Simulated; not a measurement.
# ZrRb2Cl6, PBE0: a self-consistent calculation at fixed positions

Program: an electronic-structure code (development build), plane waves with its own PAW datasets. The cell is a known structure type with other elements put in, then strained and with its atoms displaced. It was generated, and needn't be a real material.

## Input

Lengths are in Å, energies in eV and positions fractional. Keys for the starting density, mixing and convergence are left out.

```yaml
crystal:
  lattice:
    - [0.005863, 5.282024, 5.307725]
    - [5.333854, 0.018164, 5.295425]
    - [5.358527, 5.294397, -0.00651]
  atoms:
    - { symbol: Zr, position: [0.981213, 0.007611, 0.970273] }
    - { symbol: Rb, position: [0.260023, 0.267476, 0.236582] }
    - { symbol: Rb, position: [0.72909, 0.801694, 0.757036] }
    - { symbol: Cl, position: [0.766808, 0.18853, 0.261316] }
    - { symbol: Cl, position: [0.239944, 0.752337, 0.255279] }
    - { symbol: Cl, position: [0.279769, 0.762321, 0.748247] }
    - { symbol: Cl, position: [0.757194, 0.216281, 0.772429] }
    - { symbol: Cl, position: [0.267156, 0.252547, 0.724068] }
    - { symbol: Cl, position: [0.77518, 0.762569, 0.25287] }
kpoints:
  mp_grid: { grid: [2, 2, 2], shift: [0, 0, 0] }
magnetization:
  spin_polarized: false
scf:
  occupations: { method: gaussian, width: 0.1416 }
hamiltonian:
  pseudopotentials: { kind: paw }
  xc: pbe0
basis:
  ecutwfc: 420
```

## Result

The hybrid ran on the mesh above. Its free energy and density were then corrected to a 3×3×3 mesh, by adding the change that a PBE run showed between the two meshes.

- Free energy: -17224.4362 eV per cell, -1913.8262 eV per atom (its zero depends on the PAW datasets)
- Valence electrons: 72
- k-points at the start of the run: 8
- Spin: not polarised

Electrons near each atom are the smooth valence density's integral over a sphere (radii in Å: Zr 1.40, Rb 1.40, Cl 1.28). The spheres may overlap, only waves up to 11 Å⁻¹ are summed, and the values aren't ionic charges.

| Atom | Electrons |
|---|---|
| Zr 1 | 9.84 |
| Rb 2 | 7.42 |
| Rb 3 | 7.43 |
| Cl 4 | 6.23 |
| Cl 5 | 6.19 |
| Cl 6 | 6.22 |
| Cl 7 | 6.34 |
| Cl 8 | 6.18 |
| Cl 9 | 6.25 |

Long-wave Fourier components of the smooth valence density, as the integral over the cell of the density times exp(-iG·r), in electrons:

| h k l | d, Å | Re | Im |
|---|---|---|---|
| 0 0 1 | 6.147 | 9.31 | 1.46 |
| 1 1 1 | 6.137 | 12.6 | 1.97 |
| 1 0 0 | 6.128 | 8.50 | 0.80 |
| 0 1 0 | 6.109 | 15.4 | -0.09 |
| 0 1 1 | 5.343 | 7.67 | 2.85 |
| 1 1 0 | 5.305 | 6.94 | 6.45 |
| 1 0 1 | 5.279 | 6.55 | 0.19 |
| 1 0 -1 | 3.771 | 8.52 | 3.51 |
| 1 1 2 | 3.766 | 7.55 | 2.39 |
| 1 2 1 | 3.758 | 8.64 | -0.99 |
| 1 -1 0 | 3.745 | 8.53 | 6.48 |
| 2 1 1 | 3.744 | 7.82 | 1.73 |
| 0 1 -1 | 3.740 | 7.85 | -3.11 |
| 0 1 2 | 3.224 | 0.91 | 2.09 |

This state isn't known to be the ground state.
